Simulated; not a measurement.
# Er2Ni2Sb2, r2SCAN +U: a self-consistent calculation at fixed positions

Program: an electronic-structure code (development build), plane waves with its own PAW datasets. The cell is strained, with displaced atoms. It was generated, and needn't be a real material.

## Input

Lengths are in Å, energies in eV and positions fractional. Keys for the starting density, mixing and convergence are left out.

```yaml
crystal:
  lattice:
    - [-2.957786, -0.08639, 2.943349]
    - [3.26363, -0.077372, 3.249193]
    - [0.009018, 6.377676, -0.163761]
  atoms:
    - { symbol: Er, position: [0.962966, 0.001117, 0.528917], spin: 3.0 }
    - { symbol: Er, position: [0.459314, 0.459981, 0.012544], spin: -3.0 }
    - { symbol: Ni, position: [0.999191, 0.491517, 0.228115], spin: 2.0 }
    - { symbol: Ni, position: [0.505139, 0.993678, 0.744829], spin: -2.0 }
    - { symbol: Sb, position: [0.979877, 0.972953, 0.999613] }
    - { symbol: Sb, position: [0.471673, 0.49348, 0.473702] }
kpoints:
  mp_grid: { grid: [4, 4, 3], shift: [0.0, 0.0, 0.5] }
magnetization:
  spin_polarized: true
scf:
  occupations: { method: fermi_dirac }
hamiltonian:
  pseudopotentials: { kind: paw }
  xc: r2scan
  hubbard:
    projectors: all-electron-ortho-atomic
    sites:
      - { species: Er, l: f, u_eff: 5.15 }
      - { species: Ni, l: d, u_eff: 4.6 }
basis:
  ecutwfc: 500
```

## Result

- Free energy: -48888.3627 eV per cell, -8148.0604 eV per atom (its zero depends on the PAW datasets)
- Energy extrapolated to zero smearing: -48888.3568 eV per cell
- Valence electrons: 110
- k-points at the start of the run: 26
- Spin: collinear
- Total spin moment of the cell: about 0.0 μB

Electrons near each atom are the smooth valence density's integral over a sphere (radii in Å: Er 1.40, Ni 1.38, Sb 1.40). The spheres may overlap, only waves up to 11 Å⁻¹ are summed, and the values aren't ionic charges. The spin moments are the program's own, from other spheres that don't overlap.

| Atom | Electrons | Spin moment, μB |
|---|---|---|
| Er 1 | 19.98 | 3.02 |
| Er 2 | 20.03 | -3.01 |
| Ni 3 | 18.08 | 0.01 |
| Ni 4 | 18.03 | -0.01 |
| Sb 5 | 13.35 | 0.00 |
| Sb 6 | 13.32 | 0.00 |

Long-wave Fourier components of the smooth valence density, as its integral over the cell times exp(-iG·r), in electrons:

| h k l | d, Å | Re | Im |
|---|---|---|---|
| 0 0 1 | 6.371 | 2.22 | 0.03 |
| 0 1 0 | 4.603 | 0.40 | -3.29 |
| 1 0 0 | 4.170 | 0.16 | -0.37 |
| 0 1 -1 | 3.793 | -12.0 | -38.0 |
| 0 1 1 | 3.672 | -15.4 | 33.8 |
| 1 0 -1 | 3.555 | -6.32 | 19.2 |
| 1 0 1 | 3.427 | -9.70 | -28.0 |
| 0 0 2 | 3.186 | 19.1 | -9.37 |
| 1 -1 0 | 3.099 | 19.2 | 6.06 |
| 1 1 0 | 3.082 | 16.7 | 14.1 |
| 1 1 -1 | 2.833 | -2.22 | 4.20 |
| 1 -1 -1 | 2.795 | 0.05 | -4.45 |
| 1 -1 1 | 2.780 | -1.32 | -4.66 |
| 1 1 1 | 2.719 | -3.01 | 4.08 |

This state isn't known to be the ground state. An open f shell has many self-consistent states, and a run often ends in a higher one.
